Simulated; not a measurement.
# RuSr2N6, PBE: a self-consistent calculation at fixed positions

Program: an electronic-structure code (development build), plane waves with its own PAW datasets. The cell is a known structure type with other elements put in, then strained and with its atoms displaced. It was generated, and needn't be a real material.

## Input

Lengths are in Å, energies in eV and positions fractional. Keys for the starting density, mixing and convergence are left out.

```yaml
crystal:
  lattice:
    - [0.11406, 3.783501, 3.864954]
    - [3.935611, -0.03828, 4.017294]
    - [3.860755, 3.860984, 0.036577]
  atoms:
    - { symbol: Ru, position: [0.005425, 0.997899, 0.00602] }
    - { symbol: Sr, position: [0.254266, 0.243817, 0.25232] }
    - { symbol: Sr, position: [0.755538, 0.743011, 0.745959] }
    - { symbol: "N", position: [0.773256, 0.223302, 0.225723] }
    - { symbol: "N", position: [0.22293, 0.774966, 0.227078] }
    - { symbol: "N", position: [0.222544, 0.770928, 0.776393] }
    - { symbol: "N", position: [0.772032, 0.224596, 0.779611] }
    - { symbol: "N", position: [0.226366, 0.217801, 0.773867] }
    - { symbol: "N", position: [0.775602, 0.776737, 0.223214] }
kpoints:
  mp_grid: { grid: [4, 4, 4], shift: [0.5, 0.0, 0.0] }
magnetization:
  spin_polarized: false
scf:
  occupations: { method: fermi_dirac }
  lower_state_search: "off"
hamiltonian:
  pseudopotentials: { kind: paw }
  xc: pbe
basis:
  ecutwfc: 420
```

## Result

- Free energy: -15257.0161 eV per cell, -1695.2240 eV per atom (its zero depends on the PAW datasets)
- Energy extrapolated to zero smearing: -15256.8578 eV per cell
- Valence electrons: 66
- k-points at the start of the run: 32
- Spin: not polarised

Electrons near each atom are the smooth valence density's integral over a sphere (radii in Å: Ru 1.40, Sr 1.40, N 1.02). The spheres may overlap, only waves up to 11 Å⁻¹ are summed, and the values aren't ionic charges.

| Atom | Electrons |
|---|---|
| Ru 1 | 18.71 |
| Sr 2 | 8.12 |
| Sr 3 | 8.12 |
| N 4 | 4.92 |
| N 5 | 4.97 |
| N 6 | 4.83 |
| N 7 | 4.81 |
| N 8 | 4.90 |
| N 9 | 4.83 |

Long-wave Fourier components of the smooth valence density, as its integral over the cell times exp(-iG·r), in electrons:

| h k l | d, Å | Re | Im |
|---|---|---|---|
| 0 1 0 | 4.566 | 16.3 | 0.21 |
| 1 1 1 | 4.508 | 16.5 | -0.67 |
| 0 0 1 | 4.452 | 15.8 | -0.49 |
| 1 0 0 | 4.334 | 15.8 | -0.39 |
| 1 1 0 | 3.918 | 7.78 | -0.05 |
| 1 0 1 | 3.840 | 7.75 | -0.38 |
| 0 1 1 | 3.838 | 7.75 | -0.86 |
| 1 2 1 | 2.811 | 11.8 | -0.44 |
| 0 1 -1 | 2.785 | 11.7 | 0.74 |
| 1 1 2 | 2.730 | 11.3 | -0.44 |
| 2 1 1 | 2.702 | 11.1 | -0.85 |
| 1 -1 0 | 2.699 | 11.1 | -1.21 |
| 1 0 -1 | 2.677 | 10.9 | -0.06 |
| 1 2 0 | 2.404 | 6.34 | -0.09 |

This state isn't known to be the ground state.
